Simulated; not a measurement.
# LuBr6RuBa2, r2SCAN: a self-consistent calculation at fixed positions

Program: an electronic-structure code (development build), plane waves with its own PAW datasets. The cell is a known structure type with other elements put in, at an estimated volume. It was generated, and needn't be a real material.

## Input

Lengths are in Å, energies in eV and positions fractional. Keys for the starting density, mixing and convergence are left out.

```yaml
crystal:
  lattice:
    - [0.0, 5.130871, 5.130871]
    - [5.130871, 0.0, 5.130871]
    - [5.130871, 5.130871, 0.0]
  atoms:
    - { symbol: Lu, position: [0.0, 0.0, 0.0] }
    - { symbol: Br, position: [0.7369, 0.2631, 0.2631] }
    - { symbol: Br, position: [0.2631, 0.7369, 0.2631] }
    - { symbol: Br, position: [0.2631, 0.7369, 0.7369] }
    - { symbol: Br, position: [0.7369, 0.2631, 0.7369] }
    - { symbol: Br, position: [0.2631, 0.2631, 0.7369] }
    - { symbol: Br, position: [0.7369, 0.7369, 0.2631] }
    - { symbol: Ru, position: [0.5, 0.5, 0.5] }
    - { symbol: Ba, position: [0.25, 0.25, 0.25] }
    - { symbol: Ba, position: [0.75, 0.75, 0.75] }
kpoints:
  mp_grid: { grid: [3, 3, 3], shift: [0.0, 0.0, 0.0] }
magnetization:
  spin_polarized: false
scf:
  occupations: { method: gaussian, width: 0.1121 }
  lower_state_search: "off"
hamiltonian:
  pseudopotentials: { kind: paw }
  xc: r2scan
basis:
  ecutwfc: 500
```

## Result

- Free energy: -49332.5283 eV per cell, -4933.2528 eV per atom (its zero depends on the PAW datasets)
- Energy extrapolated to zero smearing: -49332.5113 eV per cell
- Valence electrons: 103
- k-points at the start of the run: 4
- Spin: not polarised

Electrons near each atom are the smooth valence density's integral over a sphere (radii in Å: Lu 1.40, Br 1.40, Ru 1.40, Ba 1.40). The spheres may overlap, only waves up to 11 Å⁻¹ are summed, and the values aren't ionic charges.

| Atom | Electrons |
|---|---|
| Lu 1 | 23.02 |
| Br 2 | 6.31 |
| Br 3 | 6.31 |
| Br 4 | 6.31 |
| Br 5 | 6.31 |
| Br 6 | 6.31 |
| Br 7 | 6.31 |
| Ru 8 | 15.66 |
| Ba 9 | 7.31 |
| Ba 10 | 7.31 |

Long-wave Fourier components of the smooth valence density, as its integral over the cell times exp(-iG·r), in electrons:

| h k l | d, Å | Re | Im |
|---|---|---|---|
| 0 0 1 | 5.925 | 5.45 | 0.00 |
| 0 1 0 | 5.925 | 5.45 | 0.00 |
| 1 0 0 | 5.925 | 5.45 | 0.00 |
| 1 1 1 | 5.925 | 5.45 | 0.00 |
| 0 1 1 | 5.131 | 32.5 | 0.00 |
| 1 0 1 | 5.131 | 32.5 | 0.00 |
| 1 1 0 | 5.131 | 32.5 | 0.00 |
| 0 1 -1 | 3.628 | 31.8 | 0.00 |
| 1 0 -1 | 3.628 | 31.8 | 0.00 |
| 1 1 2 | 3.628 | 31.8 | 0.00 |
| 1 2 1 | 3.628 | 31.8 | 0.00 |
| 1 -1 0 | 3.628 | 31.8 | 0.00 |
| 2 1 1 | 3.628 | 31.8 | 0.00 |
| 0 1 2 | 3.094 | 7.86 | 0.00 |

This state isn't known to be the ground state.
